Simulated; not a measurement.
# O8S2Ni2, r2SCAN: a self-consistent calculation at fixed positions

Program: an electronic-structure code (development build), plane waves with its own PAW datasets. The cell is disordered. It was generated, and needn't be a real material.

## Input

Lengths are in Å, energies in eV and positions fractional. Keys for the starting density, mixing and convergence are left out.

```yaml
crystal:
  lattice:
    - [6.323572, 0.968631, 1.155847]
    - [0.346496, 4.76784, -1.059535]
    - [-0.792917, -1.355495, 4.771035]
  atoms:
    - { symbol: O, position: [0.688841, 0.498792, 0.188758] }
    - { symbol: O, position: [0.506825, 0.615989, 0.55427] }
    - { symbol: O, position: [0.598902, 0.203139, 0.5479] }
    - { symbol: O, position: [0.975718, 0.108633, 0.207458] }
    - { symbol: S, position: [0.326643, 0.313188, 0.15574] }
    - { symbol: S, position: [0.901679, 0.848487, 0.461975] }
    - { symbol: Ni, position: [0.84724, 0.552268, 0.787843] }
    - { symbol: Ni, position: [0.242373, 0.128059, 0.566411] }
    - { symbol: O, position: [0.16758, 0.689706, 0.034442] }
    - { symbol: O, position: [0.611159, 0.01317, 0.82286] }
    - { symbol: O, position: [0.448721, 0.806887, 0.064799] }
    - { symbol: O, position: [0.199132, 0.684827, 0.63886] }
kpoints:
  mp_grid: { grid: [3, 4, 4], shift: [0.5, 0.5, 0.0] }
magnetization:
  spin_polarized: false
scf:
  occupations: { method: cold, width: 0.0807 }
  lower_state_search: "off"
hamiltonian:
  pseudopotentials: { kind: paw }
  xc: r2scan
basis:
  ecutwfc: 500
```

## Result

- Free energy: -18011.9321 eV per cell, -1500.9943 eV per atom (its zero depends on the PAW datasets)
- Energy extrapolated to zero smearing: -18011.9338 eV per cell
- Valence electrons: 96
- k-points at the start of the run: 24
- Spin: not polarised

Electrons near each atom are the smooth valence density's integral over a sphere (radii in Å: O 0.95, S 1.32, Ni 1.38). The spheres may overlap, only waves up to 11 Å⁻¹ are summed, and the values aren't ionic charges.

| Atom | Electrons |
|---|---|
| O 1 | 5.24 |
| O 2 | 5.23 |
| O 3 | 5.28 |
| O 4 | 5.28 |
| S 5 | 4.79 |
| S 6 | 4.81 |
| Ni 7 | 16.82 |
| Ni 8 | 16.90 |
| O 9 | 5.29 |
| O 10 | 5.26 |
| O 11 | 5.25 |
| O 12 | 5.33 |

Long-wave Fourier components of the smooth valence density, as its integral over the cell times exp(-iG·r), in electrons:

| h k l | d, Å | Re | Im |
|---|---|---|---|
| 1 0 0 | 6.385 | 0.33 | -3.24 |
| 0 0 1 | 4.397 | -9.75 | 16.0 |
| 0 1 -1 | 4.233 | -5.80 | 19.1 |
| 0 1 0 | 4.221 | -3.55 | 2.35 |
| 1 1 0 | 3.869 | -10.1 | -13.8 |
| 1 0 1 | 3.744 | -2.20 | 13.3 |
| 1 1 -1 | 3.742 | -0.86 | 19.9 |
| 1 0 -1 | 3.511 | 6.60 | 8.13 |
| 1 -1 1 | 3.347 | -1.36 | -2.69 |
| 1 -1 0 | 3.253 | 0.98 | -18.5 |
| 2 0 0 | 3.192 | -13.8 | 1.75 |
| 2 1 0 | 2.811 | -1.41 | -3.19 |
| 2 1 -1 | 2.711 | 2.31 | 1.28 |
| 2 0 1 | 2.672 | 3.52 | -5.69 |

This state isn't known to be the ground state.
